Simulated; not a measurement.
# LuO6RuBa2, PBEsol: a self-consistent calculation at fixed positions

Program: an electronic-structure code (development build), plane waves with its own PAW datasets. The cell is strained, with displaced atoms. It was generated, and needn't be a real material.

## Input

Lengths are in Å, energies in eV and positions fractional. Keys for the starting density, mixing and convergence are left out.

```yaml
crystal:
  lattice:
    - [0.084872, 4.081372, 4.155963]
    - [4.22396, 0.043818, 4.197017]
    - [4.150175, 4.048641, 0.117603]
  atoms:
    - { symbol: Lu, position: [0.026807, 0.988252, 0.987452] }
    - { symbol: O, position: [0.72848, 0.253317, 0.284933] }
    - { symbol: O, position: [0.253553, 0.745833, 0.269406] }
    - { symbol: O, position: [0.272479, 0.752712, 0.730852] }
    - { symbol: O, position: [0.739541, 0.264103, 0.727758] }
    - { symbol: O, position: [0.247178, 0.255511, 0.733166] }
    - { symbol: O, position: [0.714364, 0.73327, 0.275658] }
    - { symbol: Ru, position: [0.488617, 0.500446, 0.498619] }
    - { symbol: Ba, position: [0.265894, 0.237403, 0.247264] }
    - { symbol: Ba, position: [0.747108, 0.752422, 0.743645] }
kpoints:
  mp_grid: { grid: [4, 4, 4], shift: [0.5, 0.5, 0.0] }
magnetization:
  spin_polarized: true
  magnetic_field: -20.17
scf:
  occupations: { method: methfessel_paxton, width: 0.0303 }
hamiltonian:
  pseudopotentials: { kind: paw }
  xc: pbesol
basis:
  ecutwfc: 420
```

## Result

- Free energy: -35527.7347 eV per cell, -3552.7735 eV per atom (its zero depends on the PAW datasets)
- Energy extrapolated to zero smearing: -35527.7347 eV per cell
- Valence electrons: 97
- k-points at the start of the run: 32
- Spin: collinear
- Total spin moment of the cell: about -3.0 μB

Electrons near each atom are the smooth valence density's integral over a sphere (radii in Å: Lu 1.40, O 0.95, Ru 1.40, Ba 1.40). The spheres may overlap, only waves up to 11 Å⁻¹ are summed, and the values aren't ionic charges. The spin moments are the program's own, from other spheres that don't overlap.

| Atom | Electrons | Spin moment, μB |
|---|---|---|
| Lu 1 | 23.53 | -0.02 |
| O 2 | 5.67 | -0.15 |
| O 3 | 5.76 | -0.14 |
| O 4 | 5.71 | -0.08 |
| O 5 | 5.68 | -0.14 |
| O 6 | 5.72 | -0.10 |
| O 7 | 5.68 | -0.15 |
| Ru 8 | 16.06 | -1.36 |
| Ba 9 | 7.40 | -0.01 |
| Ba 10 | 7.40 | -0.01 |

Long-wave Fourier components of the smooth valence density, as its integral over the cell times exp(-iG·r), in electrons:

| h k l | d, Å | Re | Im |
|---|---|---|---|
| 1 1 1 | 4.829 | 6.69 | -1.29 |
| 0 1 0 | 4.760 | 7.55 | 1.56 |
| 1 0 0 | 4.700 | 4.34 | -4.50 |
| 0 0 1 | 4.650 | 3.52 | 1.70 |
| 0 1 1 | 4.142 | 31.3 | 3.02 |
| 1 1 0 | 4.115 | 31.4 | -2.93 |
| 1 0 1 | 4.043 | 31.2 | -0.61 |
| 1 2 1 | 2.977 | 24.4 | 1.12 |
| 2 1 1 | 2.911 | 23.7 | -4.91 |
| 1 1 2 | 2.896 | 23.9 | 4.03 |
| 1 -1 0 | 2.890 | 23.1 | -3.71 |
| 1 0 -1 | 2.865 | 23.4 | -5.53 |
| 0 1 -1 | 2.857 | 23.4 | -0.10 |
| 1 2 2 | 2.523 | 7.73 | 1.23 |

This state isn't known to be the ground state.
